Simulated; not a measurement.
# F6CaPbLi, r2SCAN: a self-consistent calculation at fixed positions

Program: an electronic-structure code (development build), plane waves with its own PAW datasets. The cell is a crystal's, with a point defect. It was generated, and needn't be a real material.

## Input

Lengths are in Å, energies in eV and positions fractional. Keys for the starting density, mixing and convergence are left out.

```yaml
crystal:
  lattice:
    - [0.139022, 4.507843, 4.768405]
    - [4.427202, 0.357363, 4.550065]
    - [4.616895, 4.479196, 0.16767]
  atoms:
    - { symbol: F, position: [0.733913, 0.276646, 0.274195] }
    - { symbol: F, position: [0.220536, 0.760462, 0.242934] }
    - { symbol: F, position: [0.247392, 0.74015, 0.772888] }
    - { symbol: F, position: [0.737989, 0.257271, 0.777031] }
    - { symbol: F, position: [0.232741, 0.276393, 0.748179] }
    - { symbol: F, position: [0.726914, 0.773168, 0.251605] }
    - { symbol: Ca, position: [0.514333, 0.481446, 0.494294] }
    - { symbol: Pb, position: [0.993935, 0.049754, 0.959412] }
    - { symbol: Li, position: [0.826464, 0.747887, 0.619861] }
kpoints:
  mp_grid: { grid: [4, 4, 4], shift: [0.5, 0.5, 0.5] }
magnetization:
  spin_polarized: false
scf:
  occupations: { method: gaussian, width: 0.1623 }
  lower_state_search: "off"
hamiltonian:
  pseudopotentials: { kind: paw }
  xc: r2scan
basis:
  ecutwfc: 500
```

## Result

- Free energy: -18812.6184 eV per cell, -2090.2909 eV per atom (its zero depends on the PAW datasets)
- Energy extrapolated to zero smearing: -18812.5825 eV per cell
- Valence electrons: 69
- k-points at the start of the run: 32
- Spin: not polarised

Electrons near each atom are the smooth valence density's integral over a sphere (radii in Å: F 0.96, Ca 1.40, Pb 1.40, Li 1.40). The spheres may overlap, only waves up to 11 Å⁻¹ are summed, and the values aren't ionic charges.

| Atom | Electrons |
|---|---|
| F 1 | 6.77 |
| F 2 | 6.70 |
| F 3 | 6.69 |
| F 4 | 6.80 |
| F 5 | 6.73 |
| F 6 | 6.68 |
| Ca 7 | 8.84 |
| Pb 8 | 12.09 |
| Li 9 | 2.12 |

Long-wave Fourier components of the smooth valence density, as its integral over the cell times exp(-iG·r), in electrons:

| h k l | d, Å | Re | Im |
|---|---|---|---|
| 1 1 1 | 5.390 | 4.58 | -2.45 |
| 1 0 0 | 5.158 | 3.91 | 2.91 |
| 0 0 1 | 5.124 | 2.27 | 3.50 |
| 0 1 0 | 4.830 | 0.85 | -1.81 |
| 1 1 0 | 4.562 | 27.9 | -0.16 |
| 0 1 1 | 4.443 | 28.5 | -2.00 |
| 1 0 1 | 4.294 | 27.4 | 1.35 |
| 2 1 1 | 3.273 | 4.62 | -4.01 |
| 1 1 2 | 3.211 | 3.69 | 7.61 |
| 1 0 -1 | 3.209 | 2.62 | -5.82 |
| 1 2 1 | 3.157 | 3.82 | 2.90 |
| 0 1 -1 | 2.998 | 2.15 | -2.11 |
| 1 -1 0 | 2.977 | 2.90 | 0.36 |
| 2 2 1 | 2.808 | 2.57 | -0.48 |

This state isn't known to be the ground state.
